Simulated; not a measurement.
# N6Mn2Ge2, a composed functional: a self-consistent calculation at fixed positions

Program: an electronic-structure code (development build), plane waves with its own PAW datasets. The cell is a known structure type with other elements put in, at an estimated volume. It was generated, and needn't be a real material.

## Input

Lengths are in Å, energies in eV and positions fractional. Keys for the starting density, mixing and convergence are left out.

```yaml
crystal:
  lattice:
    - [2.45973276, 4.2603827, 0.0]
    - [-2.45973276, 4.2603827, 0.0]
    - [0.0, -2.84025142, 4.8022689]
  atoms:
    - { symbol: "N", position: [0.5621, 0.9638, 0.7149] }
    - { symbol: "N", position: [0.189, 0.5621, 0.7149] }
    - { symbol: "N", position: [0.9638, 0.189, 0.7149] }
    - { symbol: "N", position: [0.4379, 0.0362, 0.2851] }
    - { symbol: "N", position: [0.811, 0.4379, 0.2851] }
    - { symbol: "N", position: [0.0362, 0.811, 0.2851] }
    - { symbol: Mn, position: [0.36694, 0.36694, 0.10082] }
    - { symbol: Mn, position: [0.63306, 0.63306, 0.89918] }
    - { symbol: Ge, position: [0.15927, 0.15927, 0.47781] }
    - { symbol: Ge, position: [0.84073, 0.84073, 0.52219] }
kpoints:
  mp_grid: { grid: [5, 5, 4], shift: [0.0, 0.0, 0.0] }
magnetization:
  spin_polarized: false
scf:
  occupations: { method: fermi_dirac }
  lower_state_search: "off"
hamiltonian:
  pseudopotentials: { kind: paw }
  xc: { exchange: { b88: 0.9, rpbe: 0.1 }, correlation: lyp }
basis:
  ecutwfc: 420
```

## Result

- Free energy: -18722.5268 eV per cell, -1872.2527 eV per atom (its zero depends on the PAW datasets)
- Energy extrapolated to zero smearing: -18722.3632 eV per cell
- Valence electrons: 88
- k-points at the start of the run: 51
- Spin: not polarised

Electrons near each atom are the smooth valence density's integral over a sphere (radii in Å: N 1.02, Mn 1.40, Ge 1.40). The spheres may overlap, only waves up to 11 Å⁻¹ are summed, and the values aren't ionic charges.

| Atom | Electrons |
|---|---|
| N 1 | 4.97 |
| N 2 | 4.97 |
| N 3 | 4.97 |
| N 4 | 4.97 |
| N 5 | 4.97 |
| N 6 | 4.97 |
| Mn 7 | 14.32 |
| Mn 8 | 14.32 |
| Ge 9 | 15.33 |
| Ge 10 | 15.33 |

Long-wave Fourier components of the smooth valence density, as its integral over the cell times exp(-iG·r), in electrons:

| h k l | d, Å | Re | Im |
|---|---|---|---|
| 0 0 1 | 4.802 | -8.43 | 0.00 |
| 1 1 -1 | 4.085 | -0.64 | 0.00 |
| 1 0 0 | 4.085 | -0.64 | 0.00 |
| 0 1 0 | 4.085 | -0.64 | 0.00 |
| 1 0 -1 | 3.667 | -14.2 | 0.00 |
| 1 1 0 | 3.667 | -14.2 | 0.00 |
| 0 1 -1 | 3.667 | -14.2 | 0.00 |
| 0 1 1 | 2.751 | -29.5 | 0.00 |
| 1 0 1 | 2.751 | -29.5 | 0.00 |
| 1 1 -2 | 2.751 | -29.5 | 0.00 |
| 1 -1 0 | 2.460 | 27.4 | 0.00 |
| 2 1 -1 | 2.460 | 27.4 | 0.00 |
| 1 2 -1 | 2.460 | 27.4 | 0.00 |
| 0 0 2 | 2.401 | 6.44 | 0.00 |

This state isn't known to be the ground state.
